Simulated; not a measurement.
# MnSnRu2, PBE with spin-orbit coupling: a self-consistent calculation at fixed positions

Program: an electronic-structure code (development build), plane waves with its own PAW datasets. The cell is a crystal's, with a point defect. It was generated, and needn't be a real material.

## Input

Lengths are in Å, energies in eV and positions fractional. Keys for the starting density, mixing and convergence are left out.

```yaml
crystal:
  lattice:
    - [0.070526, 3.258573, 3.227691]
    - [3.248487, 0.060941, 3.237275]
    - [3.270091, 3.289761, 0.039337]
  atoms:
    - { symbol: Mn, position: [0.971244, 0.973528, 0.035883], spin: 4.5, spin_axis: [0.70496, 0.7092, 0.00848] }
    - { symbol: Sn, position: [0.499424, 0.513394, 0.524593] }
    - { symbol: Ru, position: [0.20689, 0.258552, 0.260752], spin: 2, spin_axis: [0.70496, 0.7092, 0.00848] }
    - { symbol: Ru, position: [0.792147, 0.700189, 0.780116], spin: 2, spin_axis: [0.70496, 0.7092, 0.00848] }
kpoints:
  mp_grid: { grid: [5, 5, 5], shift: [0.0, 0.5, 0.5] }
magnetization:
  noncollinear: true
  spin_orbit: true
scf:
  occupations: { method: fermi_dirac, width: 0.0182 }
hamiltonian:
  pseudopotentials: { kind: paw_fr }
  xc: pbe
basis:
  ecutwfc: 420
```

## Result

- Free energy: -21685.4157 eV per cell, -5421.3539 eV per atom (its zero depends on the PAW datasets)
- Energy extrapolated to zero smearing: -21685.4139 eV per cell
- Valence electrons: 61
- k-points at the start of the run: 125
- Spin: spinor wavefunctions
- Total spin moment of the cell: about (0.6, 2.4, -2.0) μB

Electrons near each atom are the smooth valence density's integral over a sphere (radii in Å: Mn 1.40, Sn 1.40, Ru 1.40). The spheres may overlap, only waves up to 11 Å⁻¹ are summed, and the values aren't ionic charges. The spin moments are the program's own, under a smooth weight round each atom that overlaps its neighbours', so an atom can show some of a neighbour's spin and they needn't add up to the total.

| Atom | Electrons | Spin moment (x, y, z), μB |
|---|---|---|
| Mn 1 | 14.24 | 0.54, 2.43, -1.95 |
| Sn 2 | 12.48 | 0.00, 0.00, 0.00 |
| Ru 3 | 15.08 | -0.01, -0.07, 0.06 |
| Ru 4 | 15.07 | -0.02, -0.09, 0.07 |

Long-wave Fourier components of the smooth valence density, as the integral over the cell of the density times exp(-iG·r), in electrons:

| h k l | d, Å | Re | Im |
|---|---|---|---|
| 1 1 1 | 3.792 | -1.19 | 3.66 |
| 0 0 1 | 3.730 | 3.23 | -1.30 |
| 0 1 0 | 3.698 | -2.25 | 2.17 |
| 1 0 0 | 3.683 | 7.91 | 2.06 |
| 1 0 1 | 3.243 | 0.01 | 0.66 |
| 0 1 1 | 3.223 | -1.22 | -2.72 |
| 1 1 0 | 3.212 | -1.52 | 0.28 |
| 1 1 2 | 2.319 | 28.3 | -5.02 |
| 1 2 1 | 2.292 | 28.0 | 2.36 |
| 2 1 1 | 2.292 | 27.1 | 1.22 |
| 0 1 -1 | 2.272 | 27.0 | 7.12 |
| 1 0 -1 | 2.258 | 27.1 | 6.06 |
| 1 -1 0 | 2.254 | 26.7 | -0.92 |
| 2 1 2 | 1.976 | 7.76 | 1.86 |

This state isn't known to be the ground state.
